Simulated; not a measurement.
# Cu5Gd, a composed functional: a self-consistent calculation at fixed positions

Program: an electronic-structure code (development build), plane waves with its own PAW datasets. The cell matches entry 2311047 of the Crystallography Open Database, at 0.979 times its volume per atom.

## Input

Lengths are in Å, energies in eV and positions fractional. Keys for the starting density, mixing and convergence are left out.

```yaml
crystal:
  lattice:
    - [4.98255394, 0.0, 0.0]
    - [-2.49127697, 4.31502278, 0.0]
    - [0.0, 0.0, 4.08791841]
  atoms:
    - { symbol: Cu, position: [0.3333, 0.6667, 0.0], spin: 1.0 }
    - { symbol: Cu, position: [0.6666, 0.3333, 0.0], spin: -1.0 }
    - { symbol: Gd, position: [0.0, 0.0, 0.0], spin: 7.0 }
    - { symbol: Cu, position: [0.5, 0.0, 0.5], spin: -1.0 }
    - { symbol: Cu, position: [0.5, 0.5, 0.5], spin: 1.0 }
    - { symbol: Cu, position: [0.0, 0.5, 0.5], spin: -1.0 }
kpoints:
  mp_grid: { grid: [3, 3, 3], shift: [0, 0, 0] }
magnetization:
  spin_polarized: true
scf:
  occupations: { method: gaussian, width: 0.0207 }
hamiltonian:
  pseudopotentials: { kind: paw }
  xc: { preset: r2scan0, exx: 0.284 }
basis:
  ecutwfc: 500
```

## Result

The hybrid ran on the mesh above. Its free energy and density were then corrected to a 4×4×5 mesh, by adding the change that an r2SCAN run showed between the two meshes.

- Free energy: -42488.2689 eV per cell, -7081.3782 eV per atom (its zero depends on the PAW datasets)
- Valence electrons: 113
- k-points at the start of the run: 10
- Spin: collinear
- Total spin moment of the cell: about 8.2 μB

Electrons near each atom are the smooth valence density's integral over a sphere (radii in Å: Cu 1.40, Gd 1.40). The spheres may overlap, only waves up to 11 Å⁻¹ are summed, and the values aren't ionic charges. The spin moments are the program's own, from other spheres that don't overlap.

| Atom | Electrons | Spin moment, μB |
|---|---|---|
| Cu 1 | 18.84 | 0.05 |
| Cu 2 | 18.84 | 0.05 |
| Gd 3 | 15.64 | 7.25 |
| Cu 4 | 18.90 | 0.09 |
| Cu 5 | 18.90 | 0.10 |
| Cu 6 | 18.90 | 0.09 |

Long-wave Fourier components of the smooth valence density, as its integral over the cell times exp(-iG·r), in electrons:

| h k l | d, Å | Re | Im |
|---|---|---|---|
| 0 1 0 | 4.315 | -20.0 | 0.00 |
| 1 0 0 | 4.315 | -20.0 | -0.01 |
| 1 -1 0 | 4.315 | -20.0 | -0.01 |
| 0 0 1 | 4.088 | -3.49 | 0.00 |
| 0 1 1 | 2.968 | 10.3 | 0.00 |
| 0 1 -1 | 2.968 | 10.3 | 0.00 |
| 1 0 1 | 2.968 | 10.2 | 0.00 |
| 1 0 -1 | 2.968 | 10.2 | 0.00 |
| 1 -1 1 | 2.968 | 10.2 | 0.00 |
| 1 -1 -1 | 2.968 | 10.2 | 0.00 |
| 1 1 0 | 2.491 | 21.9 | 0.01 |
| 1 -2 0 | 2.491 | 21.9 | 0.01 |
| 2 -1 0 | 2.491 | 21.9 | 0.02 |
| 0 2 0 | 2.158 | 31.4 | 0.00 |

A later search on this cell and these settings reached a lower state, so the state above isn't the ground state.
